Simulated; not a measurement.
# Mg2La2N6B2, r2SCAN with spin-orbit coupling: a self-consistent calculation at fixed positions

Program: an electronic-structure code (development build), plane waves with its own PAW datasets. The cell is a known structure type with other elements put in, at an estimated volume. It was generated, and needn't be a real material.

## Input

Lengths are in Å, energies in eV and positions fractional. Keys for the starting density, mixing and convergence are left out.

```yaml
crystal:
  lattice:
    - [5.220192, 0.0, 0.0]
    - [2.610096, -4.582093, 0.0]
    - [0.969556, 0.0, -5.674408]
  atoms:
    - { symbol: Mg, position: [0.0, 0.0, 0.0] }
    - { symbol: Mg, position: [0.0, 0.0, 0.5] }
    - { symbol: La, position: [0.336, 0.328, 0.75] }
    - { symbol: La, position: [0.664, 0.672, 0.25] }
    - { symbol: "N", position: [0.81533, 0.82252, 0.79396] }
    - { symbol: "N", position: [0.36215, 0.82252, 0.70604] }
    - { symbol: "N", position: [0.18467, 0.17748, 0.20604] }
    - { symbol: "N", position: [0.63785, 0.17748, 0.29396] }
    - { symbol: "N", position: [0.8206, 0.3588, 0.75] }
    - { symbol: "N", position: [0.1794, 0.6412, 0.25] }
    - { symbol: B, position: [0.6698, 0.6604, 0.75] }
    - { symbol: B, position: [0.3302, 0.3396, 0.25] }
kpoints:
  mp_grid: { grid: [4, 4, 3], shift: [0.0, 0.0, 0.5] }
magnetization:
  noncollinear: true
  spin_orbit: true
scf:
  occupations: { method: fermi_dirac }
hamiltonian:
  pseudopotentials: { kind: paw_fr }
  xc: r2scan
basis:
  ecutwfc: 500
```

## Result

- Free energy: -18989.0602 eV per cell, -1582.4217 eV per atom (its zero depends on the PAW datasets)
- Energy extrapolated to zero smearing: -18988.9585 eV per cell
- Valence electrons: 78
- k-points at the start of the run: 17
- Spin: spinor wavefunctions, with every site's spin moment under 0.01 μB

Electrons near each atom are the smooth valence density's integral over a sphere (radii in Å: Mg 1.40, La 1.40, N 1.02, B 1.15). The spheres may overlap, only waves up to 11 Å⁻¹ are summed, and the values aren't ionic charges.

| Atom | Electrons |
|---|---|
| Mg 1 | 9.57 |
| Mg 2 | 9.57 |
| La 3 | 8.23 |
| La 4 | 8.23 |
| N 5 | 5.08 |
| N 6 | 5.08 |
| N 7 | 5.08 |
| N 8 | 5.08 |
| N 9 | 5.14 |
| N 10 | 5.14 |
| B 11 | 4.80 |
| B 12 | 4.80 |

Long-wave Fourier components of the smooth valence density, as its integral over the cell times exp(-iG·r), in electrons:

| h k l | d, Å | Re | Im |
|---|---|---|---|
| 0 1 0 | 4.582 | 10.4 | 0.00 |
| 1 0 0 | 4.487 | 9.41 | 0.00 |
| 1 1 0 | 4.487 | 9.41 | 0.00 |
| 1 0 1 | 3.801 | 0.42 | 0.00 |
| 1 1 1 | 3.801 | -0.42 | 0.00 |
| 0 1 1 | 3.565 | -1.06 | 0.00 |
| 0 1 -1 | 3.565 | 1.06 | 0.00 |
| 1 0 -1 | 3.292 | 4.69 | 0.00 |
| 1 1 -1 | 3.292 | -4.69 | 0.00 |
| 0 0 2 | 2.837 | -14.1 | 0.00 |
| 1 2 0 | 2.627 | 15.6 | 0.00 |
| 1 -1 0 | 2.627 | 15.6 | 0.00 |
| 1 0 2 | 2.575 | 10.6 | 0.00 |
| 1 1 2 | 2.575 | 10.6 | 0.00 |

A later search on this cell and these settings reached a lower state, so the state above isn't the ground state.
